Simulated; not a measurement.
# K2Ga2P2, a composed functional: a self-consistent calculation at fixed positions

Program: an electronic-structure code (development build), plane waves with its own PAW datasets. The cell is a known structure type with other elements put in, then strained and with its atoms displaced. It was generated, and needn't be a real material.

## Input

Lengths are in Å, energies in eV and positions fractional. Keys for the starting density, mixing and convergence are left out.

```yaml
crystal:
  lattice:
    - [3.83313, -0.053862, -0.0058]
    - [-1.96321, 3.239747, -0.02203]
    - [-0.018122, -0.089938, 11.767096]
  atoms:
    - { symbol: K, position: [0.311694, 0.682863, 0.01904] }
    - { symbol: K, position: [0.606504, 0.291481, 0.483006] }
    - { symbol: Ga, position: [0.041656, 0.048917, 0.295303] }
    - { symbol: Ga, position: [0.075586, 0.013564, 0.798596] }
    - { symbol: P, position: [0.318956, 0.644666, 0.696324] }
    - { symbol: P, position: [0.696315, 0.448238, 0.183278] }
kpoints:
  mp_grid: { grid: [6, 6, 2], shift: [0.0, 0.5, 0.0] }
magnetization:
  spin_polarized: false
scf:
  occupations: { method: gaussian, width: 0.1213 }
  lower_state_search: "off"
hamiltonian:
  pseudopotentials: { kind: paw }
  xc: { exchange: r2scan, correlation: pbe }
basis:
  ecutwfc: 500
```

## Result

- Free energy: -12182.9842 eV per cell, -2030.4974 eV per atom (its zero depends on the PAW datasets)
- Energy extrapolated to zero smearing: -12182.9640 eV per cell
- Valence electrons: 54
- k-points at the start of the run: 36
- Spin: not polarised

Electrons near each atom are the smooth valence density's integral over a sphere (radii in Å: K 1.40, Ga 1.40, P 1.39). The spheres may overlap, only waves up to 11 Å⁻¹ are summed, and the values aren't ionic charges.

| Atom | Electrons |
|---|---|
| K 1 | 7.96 |
| K 2 | 7.90 |
| Ga 3 | 12.06 |
| Ga 4 | 12.02 |
| P 5 | 4.42 |
| P 6 | 4.51 |

Long-wave Fourier components of the smooth valence density, as its integral over the cell times exp(-iG·r), in electrons:

| h k l | d, Å | Re | Im |
|---|---|---|---|
| 0 0 1 | 11.766 | 0.61 | -1.89 |
| 0 0 2 | 5.883 | -10.6 | 7.32 |
| 0 0 3 | 3.922 | -0.74 | -4.27 |
| 1 -1 0 | 3.333 | 11.5 | -4.54 |
| 1 0 0 | 3.250 | 9.75 | -8.35 |
| 0 1 0 | 3.212 | 11.6 | -3.01 |
| 1 -1 1 | 3.211 | -1.19 | 5.05 |
| 1 -1 -1 | 3.203 | -1.42 | 7.08 |
| 1 0 -1 | 3.142 | -2.92 | -7.10 |
| 1 0 1 | 3.124 | 6.94 | -7.59 |
| 0 1 -1 | 3.111 | 3.06 | 8.34 |
| 0 1 1 | 3.086 | -4.76 | 10.8 |
| 0 0 4 | 2.942 | 15.6 | -13.5 |
| 1 -1 2 | 2.906 | -15.7 | 11.9 |

This state isn't known to be the ground state.
